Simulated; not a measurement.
# PtS2Rb2, PBE: a self-consistent calculation at fixed positions

Program: an electronic-structure code (development build), plane waves with its own PAW datasets. The cell is a crystal's, with a point defect. It was generated, and needn't be a real material.

## Input

Lengths are in Å, energies in eV and positions fractional. Keys for the starting density, mixing and convergence are left out.

```yaml
crystal:
  lattice:
    - [0.065407, 0.048203, 3.471694]
    - [5.011187, -3.563347, 1.77599]
    - [4.96813, 3.593441, -1.598636]
  atoms:
    - { symbol: Pt, position: [0.666032, 0.801349, 0.244081] }
    - { symbol: S, position: [0.357474, 0.257908, 0.802232] }
    - { symbol: S, position: [0.95968, 0.057689, 0.038345] }
    - { symbol: Rb, position: [0.537785, 0.677132, 0.67426] }
    - { symbol: Rb, position: [0.523598, 0.309495, 0.323773] }
kpoints:
  mp_grid: { grid: [6, 3, 3], shift: [0.0, 0.0, 0.5] }
magnetization:
  spin_polarized: false
scf:
  occupations: { method: fermi_dirac, width: 0.1041 }
  lower_state_search: "off"
hamiltonian:
  pseudopotentials: { kind: paw }
  xc: pbe
basis:
  ecutwfc: 420
```

## Result

- Free energy: -20861.9407 eV per cell, -4172.3881 eV per atom (its zero depends on the PAW datasets)
- Energy extrapolated to zero smearing: -20861.9225 eV per cell
- Valence electrons: 48
- k-points at the start of the run: 28
- Spin: not polarised

Electrons near each atom are the smooth valence density's integral over a sphere (radii in Å: Pt 1.40, S 1.32, Rb 1.40). The spheres may overlap, only waves up to 11 Å⁻¹ are summed, and the values aren't ionic charges.

| Atom | Electrons |
|---|---|
| Pt 1 | 17.02 |
| S 2 | 5.45 |
| S 3 | 5.52 |
| Rb 4 | 7.57 |
| Rb 5 | 7.52 |

Long-wave Fourier components of the smooth valence density, as the integral over the cell of the density times exp(-iG·r), in electrons:

| h k l | d, Å | Re | Im |
|---|---|---|---|
| 0 0 1 | 5.854 | 0.45 | -12.3 |
| 0 1 0 | 5.825 | 3.53 | 8.06 |
| 0 1 1 | 4.987 | 14.0 | -8.82 |
| 0 1 -1 | 3.601 | -1.70 | 3.52 |
| 1 1 0 | 3.314 | -7.67 | -1.14 |
| 1 0 -1 | 3.240 | -6.23 | -3.94 |
| 1 0 0 | 3.159 | -13.5 | 9.95 |
| 1 1 -1 | 3.093 | -2.82 | -6.91 |
| 0 1 2 | 3.025 | 8.78 | -9.96 |
| 0 2 1 | 3.013 | 14.6 | 5.26 |
| 0 0 2 | 2.927 | -15.3 | -0.43 |
| 0 2 0 | 2.912 | -14.6 | 4.64 |
| 1 1 1 | 2.713 | 2.57 | 6.94 |
| 1 2 0 | 2.665 | 7.05 | -9.75 |

This state isn't known to be the ground state.
